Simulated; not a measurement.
# K2In2Te4, a composed functional: a self-consistent calculation at fixed positions

Program: an electronic-structure code (development build), plane waves with its own PAW datasets. The cell matches entry 2001367 of the Crystallography Open Database, at 1.049 times its volume per atom.

## Input

Lengths are in Å, energies in eV and positions fractional. Keys for the starting density, mixing and convergence are left out.

```yaml
crystal:
  lattice:
    - [-4.368582, 4.368582, 3.715175]
    - [4.368582, -4.368582, 3.715175]
    - [4.368582, 4.368582, -3.715175]
  atoms:
    - { symbol: K, position: [0.25, 0.25, 0.0] }
    - { symbol: K, position: [0.75, 0.75, 0.0] }
    - { symbol: In, position: [0.75, 0.25, 0.5] }
    - { symbol: In, position: [0.25, 0.75, 0.5] }
    - { symbol: Te, position: [0.17544, 0.32456, 0.5] }
    - { symbol: Te, position: [0.32456, 0.82456, 0.14912] }
    - { symbol: Te, position: [0.82456, 0.67544, 0.5] }
    - { symbol: Te, position: [0.67544, 0.17544, 0.85088] }
kpoints:
  mp_grid: { grid: [2, 2, 2], shift: [0, 0, 0] }
magnetization:
  spin_polarized: false
scf:
  occupations: { method: fermi_dirac, width: 0.0163 }
hamiltonian:
  pseudopotentials: { kind: paw }
  xc: { exchange: pbe, correlation: pbe, exx: { coeff: 0.119 } }
basis:
  ecutwfc: 420
```

## Result

The hybrid ran on the mesh above. Its free energy and density were then corrected to a 3×3×3 mesh, by adding the change that a PBE run showed between the two meshes.

- Free energy: -42207.9871 eV per cell, -5275.9984 eV per atom (its zero depends on the PAW datasets)
- Valence electrons: 108
- k-points at the start of the run: 4
- Spin: not polarised

Electrons near each atom are the smooth valence density's integral over a sphere (radii in Å: K 1.40, In 1.40, Te 1.40). The spheres may overlap, only waves up to 11 Å⁻¹ are summed, and the values aren't ionic charges.

| Atom | Electrons |
|---|---|
| K 1 | 7.82 |
| K 2 | 7.82 |
| In 3 | 11.38 |
| In 4 | 11.38 |
| Te 5 | 14.12 |
| Te 6 | 14.12 |
| Te 7 | 14.12 |
| Te 8 | 14.12 |

Long-wave Fourier components of the smooth valence density, as its integral over the cell times exp(-iG·r), in electrons:

| h k l | d, Å | Re | Im |
|---|---|---|---|
| 0 0 1 | 6.178 | -18.5 | 0.00 |
| 1 -1 0 | 6.178 | -18.5 | 0.00 |
| 1 -1 1 | 4.369 | 3.54 | 0.00 |
| 1 -1 -1 | 4.369 | 3.54 | 0.00 |
| 1 1 -1 | 3.715 | 15.2 | 0.00 |
| 0 1 1 | 3.458 | 30.4 | 0.00 |
| 0 1 -2 | 3.458 | -30.4 | 0.00 |
| 1 0 1 | 3.458 | -30.4 | 0.00 |
| 1 0 -2 | 3.458 | 30.4 | 0.00 |
| 1 -2 0 | 3.458 | -30.4 | 0.00 |
| 1 -2 1 | 3.458 | 30.4 | 0.00 |
| 2 -1 0 | 3.458 | 30.4 | 0.00 |
| 2 -1 -1 | 3.458 | -30.4 | 0.00 |
| 0 2 -1 | 3.184 | -2.87 | 0.00 |

This state isn't known to be the ground state.
